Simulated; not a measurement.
# O2Ho2Se, PBE: a self-consistent calculation at fixed positions

Program: an electronic-structure code (development build), plane waves with its own PAW datasets. The cell matches entry 2310836 of the Crystallography Open Database, at 1.006 times its volume per atom.

## Input

Lengths are in Å, energies in eV and positions fractional. Keys for the starting density, mixing and convergence are left out.

```yaml
crystal:
  lattice:
    - [3.814634, 0.0, 0.0]
    - [-1.907317, 3.303571, 0.0]
    - [0.0, 0.0, 6.779567]
  atoms:
    - { symbol: O, position: [0.3333, 0.6667, 0.62] }
    - { symbol: O, position: [0.6667, 0.3333, 0.38] }
    - { symbol: Ho, position: [0.3333, 0.6667, 0.29] }
    - { symbol: Ho, position: [0.6667, 0.3333, 0.71] }
    - { symbol: Se, position: [0.0, 0.0, 0.0] }
kpoints:
  mp_grid: { grid: [5, 5, 3], shift: [0.0, 0.0, 0.0] }
magnetization:
  spin_polarized: false
scf:
  occupations: { method: fermi_dirac }
  lower_state_search: "off"
hamiltonian:
  pseudopotentials: { kind: paw }
  xc: pbe
basis:
  ecutwfc: 420
```

## Result

- Free energy: -29246.5019 eV per cell, -5849.3004 eV per atom (its zero depends on the PAW datasets)
- Energy extrapolated to zero smearing: -29245.8798 eV per cell
- Valence electrons: 70
- k-points at the start of the run: 24
- Spin: not polarised

Electrons near each atom are the smooth valence density's integral over a sphere (radii in Å: O 0.95, Ho 1.40, Se 1.40). The spheres may overlap, only waves up to 11 Å⁻¹ are summed, and the values aren't ionic charges.

| Atom | Electrons |
|---|---|
| O 1 | 5.69 |
| O 2 | 5.69 |
| Ho 3 | 19.05 |
| Ho 4 | 19.05 |
| Se 5 | 15.14 |

Long-wave Fourier components of the smooth valence density, as its integral over the cell times exp(-iG·r), in electrons:

| h k l | d, Å | Re | Im |
|---|---|---|---|
| 0 0 1 | 6.780 | -2.97 | 0.00 |
| 0 0 2 | 3.390 | -13.3 | 0.00 |
| 1 0 0 | 3.304 | -7.67 | 0.00 |
| 0 1 0 | 3.304 | -7.67 | 0.00 |
| 1 -1 0 | 3.304 | -7.69 | 0.00 |
| 0 1 1 | 2.970 | 34.7 | 0.00 |
| 0 1 -1 | 2.970 | 0.30 | 0.00 |
| 1 0 1 | 2.970 | 0.30 | 0.00 |
| 1 0 -1 | 2.970 | 34.7 | 0.00 |
| 1 -1 1 | 2.970 | 34.7 | 0.00 |
| 1 -1 -1 | 2.970 | 0.32 | 0.00 |
| 0 1 2 | 2.366 | 15.8 | 0.00 |
| 0 1 -2 | 2.366 | 21.6 | 0.00 |
| 1 0 2 | 2.366 | 21.6 | 0.00 |

This state isn't known to be the ground state.
